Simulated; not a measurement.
# Ba2YbTaO6, PBE: a self-consistent calculation at fixed positions

Program: an electronic-structure code (development build), plane waves with its own PAW datasets. The cell matches entry 1522005 of the Crystallography Open Database, at 1.004 times its volume per atom.

## Input

Lengths are in Å, energies in eV and positions fractional. Keys for the starting density, mixing and convergence are left out.

```yaml
crystal:
  lattice:
    - [0.0, 4.201122, 4.201122]
    - [4.201122, 0.0, 4.201122]
    - [4.201122, 4.201122, 0.0]
  atoms:
    - { symbol: Ba, position: [0.25, 0.25, 0.25] }
    - { symbol: Ba, position: [0.75, 0.75, 0.75] }
    - { symbol: Yb, position: [0.5, 0.5, 0.5] }
    - { symbol: Ta, position: [0.0, 0.0, 0.0] }
    - { symbol: O, position: [0.763, 0.237, 0.237] }
    - { symbol: O, position: [0.237, 0.763, 0.237] }
    - { symbol: O, position: [0.237, 0.763, 0.763] }
    - { symbol: O, position: [0.763, 0.237, 0.763] }
    - { symbol: O, position: [0.237, 0.237, 0.763] }
    - { symbol: O, position: [0.763, 0.763, 0.237] }
kpoints:
  mp_grid: { grid: [4, 4, 4], shift: [0.0, 0.0, 0.0] }
magnetization:
  spin_polarized: false
scf:
  occupations: { method: fermi_dirac }
  lower_state_search: "off"
hamiltonian:
  pseudopotentials: { kind: paw }
  xc: pbe
basis:
  ecutwfc: 420
```

## Result

- Free energy: -39046.2818 eV per cell, -3904.6282 eV per atom (its zero depends on the PAW datasets)
- Energy extrapolated to zero smearing: -39046.1319 eV per cell
- Valence electrons: 93
- k-points at the start of the run: 8
- Spin: not polarised

Electrons near each atom are the smooth valence density's integral over a sphere (radii in Å: Ba 1.40, Yb 1.40, Ta 1.40, O 0.95). The spheres may overlap, only waves up to 11 Å⁻¹ are summed, and the values aren't ionic charges.

| Atom | Electrons |
|---|---|
| Ba 1 | 7.37 |
| Ba 2 | 7.37 |
| Yb 3 | 22.32 |
| Ta 4 | 11.94 |
| O 5 | 5.73 |
| O 6 | 5.73 |
| O 7 | 5.73 |
| O 8 | 5.73 |
| O 9 | 5.73 |
| O 10 | 5.73 |

Long-wave Fourier components of the smooth valence density, as its integral over the cell times exp(-iG·r), in electrons:

| h k l | d, Å | Re | Im |
|---|---|---|---|
| 0 0 1 | 4.851 | -7.97 | 0.00 |
| 0 1 0 | 4.851 | -7.97 | 0.00 |
| 1 0 0 | 4.851 | -7.97 | 0.00 |
| 1 1 1 | 4.851 | -7.97 | 0.00 |
| 0 1 1 | 4.201 | 27.6 | 0.00 |
| 1 0 1 | 4.201 | 27.6 | 0.00 |
| 1 1 0 | 4.201 | 27.6 | 0.00 |
| 0 1 -1 | 2.971 | 20.5 | 0.00 |
| 1 0 -1 | 2.971 | 20.5 | 0.00 |
| 1 1 2 | 2.971 | 20.5 | 0.00 |
| 1 2 1 | 2.971 | 20.5 | 0.00 |
| 1 -1 0 | 2.971 | 20.5 | 0.00 |
| 2 1 1 | 2.971 | 20.5 | 0.00 |
| 0 1 2 | 2.533 | -10.1 | 0.00 |

This state isn't known to be the ground state.
